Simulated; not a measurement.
# WH3, r2SCAN: a self-consistent calculation at fixed positions

Program: an electronic-structure code (development build), plane waves with its own PAW datasets. The system is an isolated atom, molecule or cluster in a periodic box.

## Input

Lengths are in Å, energies in eV and positions fractional. Keys for the starting density, mixing and convergence are left out.

```yaml
crystal:
  lattice:
    - [11.029526, 0.0, 0.0]
    - [0.0, 11.029526, 0.0]
    - [0.0, 0.0, 11.029526]
  atoms:
    - { symbol: W, position: [0.5, 0.5, 0.5], spin: 1 }
    - { symbol: H, position: [0.667322918, 0.5, 0.5] }
    - { symbol: H, position: [0.416338541, 0.644905897, 0.5] }
    - { symbol: H, position: [0.416338541, 0.355094103, 0.5] }
kpoints:
  mp_grid: { grid: [1, 1, 1], shift: [0.0, 0.0, 0.0] }
magnetization:
  spin_polarized: true
scf:
  occupations: { method: gaussian, width: 0.0323 }
hamiltonian:
  pseudopotentials: { kind: paw }
  xc: r2scan
basis:
  ecutwfc: 500
```

## Result

- Free energy: -10438.6251 eV per cell, -2609.6563 eV per atom (its zero depends on the PAW datasets)
- Energy extrapolated to zero smearing: -10438.6251 eV per cell
- Valence electrons: 17
- k-points at the start of the run: 1
- Spin: collinear
- Total spin moment of the cell: about 3.0 μB

Electrons near each atom are the smooth valence density's integral over a sphere (radii in Å: W 1.40, H 0.66). The spheres may overlap, only waves up to 11 Å⁻¹ are summed, and the values aren't ionic charges. The spin moments are the program's own, from other spheres that don't overlap.

| Atom | Electrons | Spin moment, μB |
|---|---|---|
| W 1 | 12.09 | 1.05 |
| H 2 | 0.65 | -0.05 |
| H 3 | 0.65 | -0.05 |
| H 4 | 0.65 | -0.05 |

Long-wave Fourier components of the smooth valence density, as its integral over the cell times exp(-iG·r), in electrons:

| h k l | d, Å | Re | Im |
|---|---|---|---|
| 0 0 1 | 11.030 | -16.2 | 0.00 |
| 0 1 0 | 11.030 | -15.3 | 0.00 |
| 1 0 0 | 11.030 | -15.3 | -0.16 |
| 0 1 1 | 7.799 | 14.6 | 0.00 |
| 0 1 -1 | 7.799 | 14.6 | 0.00 |
| 1 0 1 | 7.799 | 14.6 | 0.15 |
| 1 0 -1 | 7.799 | 14.6 | 0.15 |
| 1 1 0 | 7.799 | 13.9 | -0.28 |
| 1 -1 0 | 7.799 | 13.9 | -0.28 |
| 1 1 1 | 6.368 | -13.2 | 0.27 |
| 1 1 -1 | 6.368 | -13.2 | 0.27 |
| 1 -1 1 | 6.368 | -13.2 | 0.27 |
| 1 -1 -1 | 6.368 | -13.2 | 0.27 |
| 0 0 2 | 5.515 | 14.0 | 0.00 |

This state isn't known to be the ground state.
